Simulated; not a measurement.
# Li3SmBi2, PBE: a self-consistent calculation at fixed positions

Program: an electronic-structure code (development build), plane waves with its own PAW datasets. The cell is a crystal's, with a point defect. It was generated, and needn't be a real material.

## Input

Lengths are in Å, energies in eV and positions fractional. Keys for the starting density, mixing and convergence are left out.

```yaml
crystal:
  lattice:
    - [2.331214, 4.031551, 0.000299]
    - [-2.33556, 4.034059, 0.000319]
    - [-3.2e-05, 0.000567, 7.394363]
  atoms:
    - { symbol: Li, position: [0.322082, 0.286233, 0.656894] }
    - { symbol: Li, position: [0.668912, 0.621568, 0.317928] }
    - { symbol: Sm, position: [0.965655, 0.974211, 0.483063] }
    - { symbol: Li, position: [0.966718, 0.962921, 0.986148] }
    - { symbol: Bi, position: [0.345181, 0.348665, 0.244249] }
    - { symbol: Bi, position: [0.662561, 0.703839, 0.740757] }
kpoints:
  mp_grid: { grid: [5, 5, 3], shift: [0.5, 0.5, 0.0] }
magnetization:
  spin_polarized: false
scf:
  occupations: { method: fermi_dirac }
  lower_state_search: "off"
hamiltonian:
  pseudopotentials: { kind: paw }
  xc: pbe
basis:
  ecutwfc: 420
```

## Result

- Free energy: -33649.7085 eV per cell, -5608.2847 eV per atom (its zero depends on the PAW datasets)
- Energy extrapolated to zero smearing: -33649.3034 eV per cell
- Valence electrons: 55
- k-points at the start of the run: 38
- Spin: not polarised

Electrons near each atom are the smooth valence density's integral over a sphere (radii in Å: Li 1.40, Sm 1.40, Bi 1.40). The spheres may overlap, only waves up to 11 Å⁻¹ are summed, and the values aren't ionic charges.

| Atom | Electrons |
|---|---|
| Li 1 | 2.98 |
| Li 2 | 2.97 |
| Sm 3 | 13.80 |
| Li 4 | 2.41 |
| Bi 5 | 13.05 |
| Bi 6 | 13.04 |

Long-wave Fourier components of the smooth valence density, as its integral over the cell times exp(-iG·r), in electrons:

| h k l | d, Å | Re | Im |
|---|---|---|---|
| 0 0 1 | 7.394 | -14.3 | -1.48 |
| 0 1 0 | 4.041 | 1.83 | 3.16 |
| 1 0 0 | 4.037 | -0.49 | 3.03 |
| 1 1 0 | 4.033 | -0.65 | 6.26 |
| 0 0 2 | 3.697 | -9.33 | 0.38 |
| 0 1 1 | 3.546 | -20.6 | 1.41 |
| 0 1 -1 | 3.546 | 6.40 | -4.29 |
| 1 0 1 | 3.544 | -19.1 | -2.52 |
| 1 0 -1 | 3.543 | 5.57 | -1.88 |
| 1 1 1 | 3.541 | 7.05 | -6.72 |
| 1 1 -1 | 3.540 | -19.3 | 2.68 |
| 0 1 2 | 2.728 | 13.9 | 2.33 |
| 0 1 -2 | 2.728 | 18.7 | -1.27 |
| 1 0 2 | 2.727 | 14.9 | 4.11 |

This state isn't known to be the ground state.
